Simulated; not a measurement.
# Ag5Te5Rb2, PBE: a self-consistent calculation at fixed positions

Program: an electronic-structure code (development build), plane waves with its own PAW datasets. The cell is a crystal's, with a point defect. It was generated, and needn't be a real material.

## Input

Lengths are in Å, energies in eV and positions fractional. Keys for the starting density, mixing and convergence are left out.

```yaml
crystal:
  lattice:
    - [-0.063255, 4.562793, -0.027573]
    - [8.978712, -2.401591, 0.111153]
    - [3.564513, 0.001225, -8.472579]
  atoms:
    - { symbol: Ag, position: [0.758764, 0.396404, 0.535234] }
    - { symbol: Ag, position: [0.248923, 0.608845, 0.445819] }
    - { symbol: Te, position: [0.450088, 0.027421, 0.77568] }
    - { symbol: Te, position: [0.462053, 0.972061, 0.205024] }
    - { symbol: Te, position: [0.228487, 0.397078, 0.292704] }
    - { symbol: Te, position: [0.79782, 0.607455, 0.698719] }
    - { symbol: Ag, position: [0.027709, 0.099382, 0.602813] }
    - { symbol: Ag, position: [0.938076, 0.863505, 0.431655] }
    - { symbol: Rb, position: [0.11659, 0.290505, 0.941245] }
    - { symbol: Rb, position: [0.875111, 0.735961, 0.052761] }
    - { symbol: Ag, position: [0.572624, 0.1953, 0.389709] }
    - { symbol: Te, position: [0.43276, 0.819824, 0.612857] }
kpoints:
  mp_grid: { grid: [4, 2, 2], shift: [0.5, 0.0, 0.0] }
magnetization:
  spin_polarized: false
scf:
  occupations: { method: fermi_dirac }
  lower_state_search: "off"
hamiltonian:
  pseudopotentials: { kind: paw }
  xc: pbe
basis:
  ecutwfc: 420
```

## Result

- Free energy: -79388.0417 eV per cell, -6615.6701 eV per atom (its zero depends on the PAW datasets)
- Energy extrapolated to zero smearing: -79387.9648 eV per cell
- Valence electrons: 193
- k-points at the start of the run: 8
- Spin: not polarised

Electrons near each atom are the smooth valence density's integral over a sphere (radii in Å: Ag 1.40, Te 1.40, Rb 1.40). The spheres may overlap, only waves up to 11 Å⁻¹ are summed, and the values aren't ionic charges.

| Atom | Electrons |
|---|---|
| Ag 1 | 18.10 |
| Ag 2 | 18.11 |
| Te 3 | 14.18 |
| Te 4 | 14.09 |
| Te 5 | 14.13 |
| Te 6 | 14.20 |
| Ag 7 | 18.10 |
| Ag 8 | 18.15 |
| Rb 9 | 7.46 |
| Rb 10 | 7.46 |
| Ag 11 | 18.07 |
| Te 12 | 14.20 |

Long-wave Fourier components of the smooth valence density, as its integral over the cell times exp(-iG·r), in electrons:

| h k l | d, Å | Re | Im |
|---|---|---|---|
| 0 0 1 | 8.510 | -77.3 | -0.21 |
| 0 1 0 | 8.282 | 13.6 | 0.56 |
| 0 1 1 | 7.524 | -2.24 | 4.74 |
| 0 1 -1 | 5.057 | 12.9 | -5.89 |
| 0 1 2 | 4.547 | -0.51 | -5.22 |
| 0 2 1 | 4.442 | 23.0 | 6.92 |
| 1 -1 0 | 4.431 | -18.5 | -9.44 |
| 1 0 0 | 4.365 | -3.93 | -1.86 |
| 0 0 2 | 4.255 | 11.9 | -0.18 |
| 0 2 0 | 4.141 | 8.03 | 1.55 |
| 1 -1 -1 | 4.084 | -1.07 | -0.40 |
| 1 0 1 | 4.071 | -21.0 | 0.28 |
| 1 -1 1 | 3.793 | 17.3 | 7.68 |
| 0 2 2 | 3.762 | -31.0 | -4.12 |

This state isn't known to be the ground state.
